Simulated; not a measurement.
# AlPO4Se2TlNi2, PBE +U: a self-consistent calculation at fixed positions

Program: an electronic-structure code (development build), plane waves with its own PAW datasets. The cell is a stack of two films. It was generated, and needn't be a real material.

## Input

Lengths are in Å, energies in eV and positions fractional. Keys for the starting density, mixing and convergence are left out.

```yaml
crystal:
  lattice:
    - [3.214581, -0.08255, -0.058832]
    - [-0.102303, 3.983635, -0.123621]
    - [-0.216824, -0.367635, 11.926112]
  atoms:
    - { symbol: Al, position: [0.008133, 0.137835, 0.15492] }
    - { symbol: P, position: [0.471416, 0.609397, 0.020957] }
    - { symbol: O, position: [0.992598, 0.471421, 0.070295] }
    - { symbol: O, position: [0.983319, 0.835999, 0.243493] }
    - { symbol: O, position: [0.489305, 0.963166, 0.109328] }
    - { symbol: O, position: [0.450577, 0.339148, 0.211562] }
    - { symbol: Se, position: [0.723149, 0.271454, 0.366209] }
    - { symbol: Se, position: [0.19803, 0.742267, 0.668612] }
    - { symbol: Tl, position: [0.69025, 0.23624, 0.860281] }
    - { symbol: Ni, position: [0.210507, 0.250637, 0.516065], spin: 2.0 }
    - { symbol: Ni, position: [0.655477, 0.774498, 0.521578], spin: -2.0 }
kpoints:
  mp_grid: { grid: [6, 5, 2], shift: [0.5, 0.0, 0.0] }
magnetization:
  spin_polarized: true
scf:
  occupations: { method: cold, width: 0.0983 }
hamiltonian:
  pseudopotentials: { kind: paw }
  xc: pbe
  hubbard:
    sites: [{ species: Ni, l: d, u_eff: 1.48 }]
    projectors: all-electron-ortho-atomic
basis:
  ecutwfc: 420
```

## Result

- Free energy: -37616.5762 eV per cell, -3419.6887 eV per atom (its zero depends on the PAW datasets)
- Energy extrapolated to zero smearing: -37616.5769 eV per cell
- Valence electrons: 113
- k-points at the start of the run: 30
- Spin: collinear
- Total spin moment of the cell: about -0.3 μB

Electrons near each atom are the smooth valence density's integral over a sphere (radii in Å: Al 1.40, P 1.39, O 0.95, Se 1.40, Tl 1.40, Ni 1.38). The spheres may overlap, only waves up to 11 Å⁻¹ are summed, and the values aren't ionic charges. The spin moments are the program's own, from other spheres that don't overlap.

| Atom | Electrons | Spin moment, μB |
|---|---|---|
| Al 1 | 5.76 | 0.00 |
| P 2 | 5.91 | 0.00 |
| O 3 | 5.92 | 0.00 |
| O 4 | 5.62 | -0.11 |
| O 5 | 5.92 | -0.01 |
| O 6 | 5.76 | -0.03 |
| Se 7 | 14.91 | -0.01 |
| Se 8 | 14.96 | -0.01 |
| Tl 9 | 11.32 | 0.00 |
| Ni 10 | 17.68 | -0.07 |
| Ni 11 | 17.67 | -0.07 |

Long-wave Fourier components of the smooth valence density, as its integral over the cell times exp(-iG·r), in electrons:

| h k l | d, Å | Re | Im |
|---|---|---|---|
| 0 0 1 | 11.902 | -27.4 | -5.08 |
| 0 0 2 | 5.951 | 18.1 | -10.8 |
| 0 1 0 | 3.974 | -0.65 | -7.51 |
| 0 0 3 | 3.967 | -17.3 | 5.61 |
| 0 1 -1 | 3.843 | 10.4 | -3.08 |
| 0 1 1 | 3.700 | -16.4 | -2.47 |
| 0 1 -2 | 3.406 | -30.2 | -2.29 |
| 0 1 2 | 3.212 | 26.0 | -4.37 |
| 1 0 0 | 3.210 | -6.45 | 3.71 |
| 1 0 -1 | 3.130 | -10.5 | 1.43 |
| 1 0 1 | 3.069 | 11.0 | 5.51 |
| 0 0 4 | 2.976 | 5.39 | -9.34 |
| 0 1 -3 | 2.901 | -2.71 | 7.94 |
| 1 0 -2 | 2.872 | 19.5 | 4.73 |

This state isn't known to be the ground state.
